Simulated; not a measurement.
# Li4Si2O6, r2SCAN: a self-consistent calculation at fixed positions

Program: an electronic-structure code (development build), plane waves with its own PAW datasets. The cell is strained, with displaced atoms. It was generated, and needn't be a real material.

## Input

Lengths are in Å, energies in eV and positions fractional. Keys for the starting density, mixing and convergence are left out.

```yaml
crystal:
  lattice:
    - [-0.080756, 5.546596, -0.025526]
    - [4.83459, -2.843489, -0.036454]
    - [0.048714, 0.02196, -4.725916]
  atoms:
    - { symbol: Li, position: [0.519094, 0.346734, 0.024003] }
    - { symbol: Li, position: [0.51576, 0.651541, 0.529607] }
    - { symbol: Li, position: [0.157809, 0.64572, 0.007248] }
    - { symbol: Li, position: [0.805676, 0.346726, 0.507848] }
    - { symbol: Si, position: [0.171188, 0.993484, 0.51219] }
    - { symbol: Si, position: [0.838926, 0.993708, 0.043654] }
    - { symbol: O, position: [0.412997, 0.300056, 0.540335] }
    - { symbol: O, position: [0.550365, 0.687688, 0.058793] }
    - { symbol: O, position: [0.175916, 0.694254, 0.604953] }
    - { symbol: O, position: [0.817606, 0.274674, 0.12544] }
    - { symbol: O, position: [0.129682, 0.984263, 0.110882] }
    - { symbol: O, position: [0.882979, 0.026981, 0.667949] }
kpoints:
  mp_grid: { grid: [4, 4, 4], shift: [0.5, 0.5, 0.5] }
magnetization:
  spin_polarized: false
scf:
  occupations: { method: fermi_dirac }
  lower_state_search: "off"
hamiltonian:
  pseudopotentials: { kind: paw }
  xc: r2scan
basis:
  ecutwfc: 500
```

## Result

- Free energy: -5524.7539 eV per cell, -460.3962 eV per atom (its zero depends on the PAW datasets)
- Energy extrapolated to zero smearing: -5524.7539 eV per cell
- Valence electrons: 56
- k-points at the start of the run: 32
- Spin: not polarised

Electrons near each atom are the smooth valence density's integral over a sphere (radii in Å: Li 1.40, Si 1.40, O 0.95). The spheres may overlap, only waves up to 11 Å⁻¹ are summed, and the values aren't ionic charges.

| Atom | Electrons |
|---|---|
| Li 1 | 3.47 |
| Li 2 | 3.63 |
| Li 3 | 3.39 |
| Li 4 | 3.42 |
| Si 5 | 5.68 |
| Si 6 | 6.27 |
| O 7 | 5.92 |
| O 8 | 5.84 |
| O 9 | 5.74 |
| O 10 | 5.81 |
| O 11 | 5.85 |
| O 12 | 5.82 |

Long-wave Fourier components of the smooth valence density, as the integral over the cell of the density times exp(-iG·r), in electrons:

| h k l | d, Å | Re | Im |
|---|---|---|---|
| 1 -1 0 | 4.862 | 3.88 | 0.64 |
| 0 1 0 | 4.792 | 3.03 | -0.73 |
| 1 0 0 | 4.739 | 2.09 | -0.69 |
| 0 0 1 | 4.725 | 0.77 | -0.21 |
| 0 1 1 | 3.400 | -1.10 | 3.24 |
| 1 -1 -1 | 3.392 | 2.91 | 1.76 |
| 1 -1 1 | 3.385 | -2.12 | 3.46 |
| 1 0 1 | 3.378 | 2.79 | 6.21 |
| 0 1 -1 | 3.330 | 4.60 | 1.90 |
| 1 0 -1 | 3.316 | -1.51 | 3.35 |
| 1 -2 0 | 2.804 | 13.1 | 0.14 |
| 2 -1 0 | 2.772 | -17.9 | -0.93 |
| 1 1 0 | 2.734 | 16.9 | 0.20 |
| 2 -2 0 | 2.431 | 6.83 | -0.21 |

This state isn't known to be the ground state.
